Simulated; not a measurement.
# V4Rb4Mn2, r2SCAN: a self-consistent calculation at fixed positions

Program: an electronic-structure code (development build), plane waves with its own PAW datasets. The cell is disordered. It was generated, and needn't be a real material.

## Input

Lengths are in Å, energies in eV and positions fractional. Keys for the starting density, mixing and convergence are left out.

```yaml
crystal:
  lattice:
    - [7.214379, 0.802311, -0.254636]
    - [-1.609856, 7.64537, -0.429011]
    - [-0.069221, 0.969744, 5.744949]
  atoms:
    - { symbol: V, position: [0.244709, 0.927347, 0.240436] }
    - { symbol: V, position: [0.328587, 0.745782, 0.853542] }
    - { symbol: V, position: [0.492057, 0.434505, 0.591329] }
    - { symbol: V, position: [0.581009, 0.531931, 0.112048] }
    - { symbol: Rb, position: [0.153168, 0.11156, 0.694918] }
    - { symbol: Rb, position: [0.717445, 0.86616, 0.522053] }
    - { symbol: Rb, position: [0.943575, 0.497101, 0.801215] }
    - { symbol: Rb, position: [0.611241, 0.126862, 0.980513] }
    - { symbol: Mn, position: [0.900435, 0.839853, 0.033915] }
    - { symbol: Mn, position: [0.887575, 0.316137, 0.331721] }
kpoints:
  mp_grid: { grid: [3, 3, 3], shift: [0.5, 0.5, 0.5] }
magnetization:
  spin_polarized: false
scf:
  occupations: { method: fermi_dirac, width: 0.0592 }
  lower_state_search: "off"
hamiltonian:
  pseudopotentials: { kind: paw }
  xc: r2scan
basis:
  ecutwfc: 500
```

## Result

- Free energy: -32560.5521 eV per cell, -3256.0552 eV per atom (its zero depends on the PAW datasets)
- Energy extrapolated to zero smearing: -32560.4151 eV per cell
- Valence electrons: 118
- k-points at the start of the run: 14
- Spin: not polarised

Electrons near each atom are the smooth valence density's integral over a sphere (radii in Å: V 1.40, Rb 1.40, Mn 1.40). The spheres may overlap, only waves up to 11 Å⁻¹ are summed, and the values aren't ionic charges.

| Atom | Electrons |
|---|---|
| V 1 | 11.60 |
| V 2 | 11.61 |
| V 3 | 11.59 |
| V 4 | 11.61 |
| Rb 5 | 7.53 |
| Rb 6 | 7.52 |
| Rb 7 | 7.53 |
| Rb 8 | 7.54 |
| Mn 9 | 14.01 |
| Mn 10 | 13.91 |

Long-wave Fourier components of the smooth valence density, as its integral over the cell times exp(-iG·r), in electrons:

| h k l | d, Å | Re | Im |
|---|---|---|---|
| 0 1 0 | 7.744 | -1.77 | 9.12 |
| 1 0 0 | 7.230 | -1.41 | 8.89 |
| 0 0 1 | 5.790 | 13.2 | -3.24 |
| 1 -1 0 | 5.545 | 4.61 | -10.3 |
| 1 1 0 | 5.058 | 23.1 | -15.3 |
| 0 1 1 | 4.900 | 2.36 | 15.0 |
| 1 0 -1 | 4.559 | -9.21 | 8.19 |
| 1 0 1 | 4.481 | 11.9 | -5.18 |
| 0 1 -1 | 4.412 | 10.6 | 25.5 |
| 1 -1 -1 | 4.201 | 4.70 | -12.3 |
| 1 1 1 | 3.925 | -8.52 | 2.78 |
| 0 2 0 | 3.872 | 4.17 | 24.8 |
| 1 -1 1 | 3.833 | -8.22 | -5.60 |
| 1 1 -1 | 3.703 | 16.8 | 15.4 |

This state isn't known to be the ground state.
